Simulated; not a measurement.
# GdTaBa2O6, PBE +U: a self-consistent calculation at fixed positions

Program: an electronic-structure code (development build), plane waves with its own PAW datasets. The cell is a known structure type with other elements put in, at an estimated volume. It was generated, and needn't be a real material.

## Input

Lengths are in Å, energies in eV and positions fractional. Keys for the starting density, mixing and convergence are left out.

```yaml
crystal:
  lattice:
    - [0.0, 4.32687858, 4.32687858]
    - [4.32687858, 0.0, 4.32687858]
    - [4.32687858, 4.32687858, 0.0]
  atoms:
    - { symbol: Gd, position: [0.0, 0.0, 0.0], spin: 7.0 }
    - { symbol: Ta, position: [0.5, 0.5, 0.5] }
    - { symbol: Ba, position: [0.25, 0.25, 0.25] }
    - { symbol: Ba, position: [0.75, 0.75, 0.75] }
    - { symbol: O, position: [0.729957921, 0.270042079, 0.270042079] }
    - { symbol: O, position: [0.270042079, 0.729957921, 0.729957921] }
    - { symbol: O, position: [0.270042079, 0.729957921, 0.270042079] }
    - { symbol: O, position: [0.729957921, 0.270042079, 0.729957921] }
    - { symbol: O, position: [0.270042079, 0.270042079, 0.729957921] }
    - { symbol: O, position: [0.729957921, 0.729957921, 0.270042079] }
kpoints:
  mp_grid: { grid: [4, 4, 4], shift: [0.0, 0.0, 0.0] }
magnetization:
  spin_polarized: true
scf:
  occupations: { method: fermi_dirac }
hamiltonian:
  pseudopotentials: { kind: paw }
  xc: pbe
  hubbard:
    projectors: all-electron-ortho-atomic
    sites: [{ species: Gd, l: f, u_eff: 2.42 }]
basis:
  ecutwfc: 420
```

## Result

- Free energy: -34584.3650 eV per cell, -3458.4365 eV per atom (its zero depends on the PAW datasets)
- Energy extrapolated to zero smearing: -34584.3650 eV per cell
- Valence electrons: 87
- k-points at the start of the run: 8
- Spin: collinear
- Total spin moment of the cell: about 7.0 μB

Electrons near each atom are the smooth valence density's integral over a sphere (radii in Å: Gd 1.40, Ta 1.40, Ba 1.40, O 0.95). The spheres may overlap, only waves up to 11 Å⁻¹ are summed, and the values aren't ionic charges. The spin moments are the program's own, from other spheres that don't overlap.

| Atom | Electrons | Spin moment, μB |
|---|---|---|
| Gd 1 | 15.80 | 6.83 |
| Ta 2 | 11.91 | 0.00 |
| Ba 3 | 7.32 | 0.00 |
| Ba 4 | 7.32 | 0.00 |
| O 5 | 5.70 | 0.00 |
| O 6 | 5.70 | 0.00 |
| O 7 | 5.70 | 0.00 |
| O 8 | 5.70 | 0.00 |
| O 9 | 5.70 | 0.00 |
| O 10 | 5.70 | 0.00 |

Eigenvalues of the Hubbard occupation matrices (spin up; spin down):

- Gd 1 4f: 1.00 1.00 1.00 1.00 1.00 1.00 1.00; 0.00 0.01 0.01 0.01 0.02 0.02 0.02

Long-wave Fourier components of the smooth valence density, as its integral over the cell times exp(-iG·r), in electrons:

| h k l | d, Å | Re | Im |
|---|---|---|---|
| 0 0 1 | 4.996 | 0.38 | 0.00 |
| 0 1 0 | 4.996 | 0.38 | 0.00 |
| 1 0 0 | 4.996 | 0.38 | 0.00 |
| 1 1 1 | 4.996 | 0.38 | 0.00 |
| 0 1 1 | 4.327 | 21.9 | 0.00 |
| 1 0 1 | 4.327 | 21.9 | 0.00 |
| 1 1 0 | 4.327 | 21.9 | 0.00 |
| 0 1 -1 | 3.060 | 15.6 | 0.00 |
| 1 0 -1 | 3.060 | 15.6 | 0.00 |
| 1 1 2 | 3.060 | 15.6 | 0.00 |
| 1 2 1 | 3.060 | 15.6 | 0.00 |
| 1 -1 0 | 3.060 | 15.6 | 0.00 |
| 2 1 1 | 3.060 | 15.6 | 0.00 |
| 0 1 2 | 2.609 | 4.75 | 0.00 |

This state isn't known to be the ground state.
